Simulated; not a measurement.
# Ru2As4, a composed functional: a self-consistent calculation at fixed positions

Program: an electronic-structure code (development build), plane waves with its own PAW datasets. The cell matches entry 9009914 of the Crystallography Open Database, at 1.042 times its volume per atom.

## Input

Lengths are in Å, energies in eV and positions fractional. Keys for the starting density, mixing and convergence are left out.

```yaml
crystal:
  lattice:
    - [5.50224484, 0.0, 0.0]
    - [0.0, 6.26809277, 0.0]
    - [0.0, 0.0, 3.00915894]
  atoms:
    - { symbol: Ru, position: [0.0, 0.0, 0.0] }
    - { symbol: Ru, position: [0.5, 0.5, 0.5] }
    - { symbol: As, position: [0.17, 0.3666, 0.0] }
    - { symbol: As, position: [0.83, 0.6334, 0.0] }
    - { symbol: As, position: [0.67, 0.1334, 0.5] }
    - { symbol: As, position: [0.33, 0.8666, 0.5] }
kpoints:
  mp_grid: { grid: [3, 3, 6], shift: [0.0, 0.0, 0.5] }
magnetization:
  spin_polarized: false
scf:
  occupations: { method: fermi_dirac, width: 0.0294 }
  lower_state_search: "off"
hamiltonian:
  pseudopotentials: { kind: paw }
  xc: { exchange: { pbe: 0.79, rpw86: 0.21 }, correlation: lda }
basis:
  ecutwfc: 420
```

## Result

- Free energy: -31473.8539 eV per cell, -5245.6423 eV per atom (its zero depends on the PAW datasets)
- Energy extrapolated to zero smearing: -31473.8539 eV per cell
- Valence electrons: 92
- k-points at the start of the run: 12
- Spin: not polarised

Electrons near each atom are the smooth valence density's integral over a sphere (radii in Å: Ru 1.40, As 1.40). The spheres may overlap, only waves up to 11 Å⁻¹ are summed, and the values aren't ionic charges.

| Atom | Electrons |
|---|---|
| Ru 1 | 15.40 |
| Ru 2 | 15.40 |
| As 3 | 14.27 |
| As 4 | 14.27 |
| As 5 | 14.27 |
| As 6 | 14.27 |

Long-wave Fourier components of the smooth valence density, as its integral over the cell times exp(-iG·r), in electrons:

| h k l | d, Å | Re | Im |
|---|---|---|---|
| 1 1 0 | 4.135 | 8.98 | 0.00 |
| 1 -1 0 | 4.135 | 8.98 | 0.00 |
| 0 2 0 | 3.134 | 15.7 | 0.00 |
| 2 0 0 | 2.751 | -2.54 | 0.00 |
| 1 2 0 | 2.723 | 32.7 | 0.00 |
| 1 -2 0 | 2.723 | -32.7 | 0.00 |
| 0 1 1 | 2.713 | -7.52 | 0.00 |
| 0 1 -1 | 2.713 | -7.52 | 0.00 |
| 1 0 1 | 2.640 | 35.0 | 0.00 |
| 1 0 -1 | 2.640 | 35.0 | 0.00 |
| 2 1 0 | 2.519 | -22.3 | 0.00 |
| 2 -1 0 | 2.519 | 22.3 | 0.00 |
| 1 1 1 | 2.433 | -22.5 | 0.00 |
| 1 1 -1 | 2.433 | -22.5 | 0.00 |

This state isn't known to be the ground state.
